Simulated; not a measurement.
# Mn2As2Zn, PBE +U: a self-consistent calculation at fixed positions

Program: an electronic-structure code (development build), plane waves with its own PAW datasets. The cell matches entry 1536588 of the Crystallography Open Database, at 1.027 times its volume per atom.

## Input

Lengths are in Å, energies in eV and positions fractional. Keys for the starting density, mixing and convergence are left out.

```yaml
crystal:
  lattice:
    - [4.13598, 0.0, 0.0]
    - [-2.06799, 3.581866, 0.0]
    - [0.0, 0.0, 6.631291]
  atoms:
    - { symbol: Mn, position: [0.3333, 0.6667, 0.36944] }
    - { symbol: Mn, position: [0.6667, 0.3333, 0.63056] }
    - { symbol: As, position: [0.3333, 0.6667, 0.76793] }
    - { symbol: As, position: [0.6667, 0.3333, 0.23207] }
    - { symbol: Zn, position: [0.0, 0.0, 0.0] }
kpoints:
  mp_grid: { grid: [5, 5, 3], shift: [0.0, 0.0, 0.0] }
magnetization:
  spin_polarized: false
scf:
  occupations: { method: fermi_dirac, width: 0.0444 }
  lower_state_search: "off"
hamiltonian:
  pseudopotentials: { kind: paw }
  xc: pbe
  hubbard:
    projectors: all-electron-ortho-atomic
    sites: [{ species: Mn, l: d, u_eff: 1.86 }]
basis:
  ecutwfc: 420
```

## Result

- Free energy: -20821.9487 eV per cell, -4164.3897 eV per atom (its zero depends on the PAW datasets)
- Energy extrapolated to zero smearing: -20821.9403 eV per cell
- Valence electrons: 72
- k-points at the start of the run: 24
- Spin: not polarised

Electrons near each atom are the smooth valence density's integral over a sphere (radii in Å: Mn 1.40, As 1.40, Zn 1.40). The spheres may overlap, only waves up to 11 Å⁻¹ are summed, and the values aren't ionic charges.

| Atom | Electrons |
|---|---|
| Mn 1 | 14.25 |
| Mn 2 | 14.25 |
| As 3 | 14.05 |
| As 4 | 14.05 |
| Zn 5 | 10.91 |

Eigenvalues of the Hubbard occupation matrices (for one spin):

- Mn 1 3d: 0.40 0.40 0.73 0.73 0.74
- Mn 2 3d: 0.40 0.40 0.73 0.73 0.74

Long-wave Fourier components of the smooth valence density, as its integral over the cell times exp(-iG·r), in electrons:

| h k l | d, Å | Re | Im |
|---|---|---|---|
| 0 0 1 | 6.631 | -4.79 | 0.00 |
| 1 0 0 | 3.582 | -13.4 | 0.00 |
| 0 1 0 | 3.582 | -13.4 | 0.00 |
| 1 -1 0 | 3.582 | -13.4 | 0.00 |
| 0 0 2 | 3.316 | -13.5 | 0.00 |
| 1 0 1 | 3.151 | 19.0 | 0.00 |
| 1 0 -1 | 3.151 | 10.4 | 0.00 |
| 0 1 1 | 3.151 | 10.4 | 0.00 |
| 0 1 -1 | 3.151 | 19.0 | 0.00 |
| 1 -1 1 | 3.151 | 10.5 | 0.00 |
| 1 -1 -1 | 3.151 | 19.0 | 0.00 |
| 0 1 2 | 2.433 | -2.38 | 0.00 |
| 0 1 -2 | 2.433 | 35.1 | 0.00 |
| 1 0 2 | 2.433 | 35.1 | 0.00 |

This state isn't known to be the ground state.
